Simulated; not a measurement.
# Os4N2, LDA +U with spin-orbit coupling: a self-consistent calculation at fixed positions

Program: an electronic-structure code (development build), plane waves with its own PAW datasets. The cell is a known structure type with other elements put in, at an estimated volume. It was generated, and needn't be a real material.

## Input

Lengths are in Å, energies in eV and positions fractional. Keys for the starting density, mixing and convergence are left out.

```yaml
crystal:
  lattice:
    - [0.0, 3.349598, 3.349598]
    - [3.349598, 0.0, 3.349598]
    - [3.349598, 3.349598, 0.0]
  atoms:
    - { symbol: Os, position: [0.625, 0.625, 0.625] }
    - { symbol: Os, position: [0.125, 0.625, 0.625] }
    - { symbol: Os, position: [0.625, 0.625, 0.125] }
    - { symbol: Os, position: [0.625, 0.125, 0.625] }
    - { symbol: "N", position: [0.0, 0.0, 0.0] }
    - { symbol: "N", position: [0.25, 0.25, 0.25] }
kpoints:
  mp_grid: { grid: [5, 5, 5], shift: [0.0, 0.0, 0.0] }
magnetization:
  noncollinear: true
  spin_orbit: true
scf:
  occupations: { method: fermi_dirac }
hamiltonian:
  pseudopotentials: { kind: paw_fr }
  xc: lda
  hubbard:
    projectors: all-electron-ortho-atomic
    sites: [{ species: Os, l: d, u: 4.05, j: 0.51 }]
basis:
  ecutwfc: 420
```

## Result

- Free energy: -45300.3305 eV per cell, -7550.0551 eV per atom (its zero depends on the PAW datasets)
- Energy extrapolated to zero smearing: -45300.2171 eV per cell
- Valence electrons: 74
- k-points at the start of the run: 10
- Spin: spinor wavefunctions, with every site's spin moment under 0.01 μB

Electrons near each atom are the smooth valence density's integral over a sphere (radii in Å: Os 1.40, N 1.02). The spheres may overlap, only waves up to 11 Å⁻¹ are summed, and the values aren't ionic charges.

| Atom | Electrons |
|---|---|
| Os 1 | 15.87 |
| Os 2 | 15.87 |
| Os 3 | 15.87 |
| Os 4 | 15.87 |
| N 5 | 4.27 |
| N 6 | 4.27 |

Eigenvalues of the Hubbard occupation matrices (spin and orbital together):

- Os 1 5d: 0.52 0.52 0.60 0.60 0.69 0.69 0.76 0.76 0.86 0.86
- Os 2 5d: 0.52 0.52 0.60 0.60 0.69 0.69 0.76 0.76 0.86 0.86
- Os 3 5d: 0.52 0.52 0.60 0.60 0.69 0.69 0.76 0.76 0.86 0.86
- Os 4 5d: 0.52 0.52 0.60 0.60 0.69 0.69 0.76 0.76 0.86 0.86

Long-wave Fourier components of the smooth valence density, as its integral over the cell times exp(-iG·r), in electrons:

| h k l | d, Å | Re | Im |
|---|---|---|---|
| 0 0 1 | 3.868 | -12.0 | 12.0 |
| 0 1 0 | 3.868 | -12.0 | 12.0 |
| 1 0 0 | 3.868 | -12.0 | 12.0 |
| 1 1 1 | 3.868 | -12.0 | -12.0 |
| 0 1 -1 | 2.369 | 5.12 | 0.00 |
| 1 0 -1 | 2.369 | 5.12 | 0.00 |
| 1 1 2 | 2.369 | 5.12 | 0.00 |
| 1 2 1 | 2.369 | 5.12 | 0.00 |
| 1 -1 0 | 2.369 | 5.12 | 0.00 |
| 2 1 1 | 2.369 | 5.12 | 0.00 |
| 0 1 2 | 2.020 | 9.27 | 9.27 |
| 0 2 1 | 2.020 | 9.27 | 9.27 |
| 1 0 2 | 2.020 | 9.27 | 9.27 |
| 1 1 -1 | 2.020 | 9.27 | -9.27 |

This state isn't known to be the ground state.
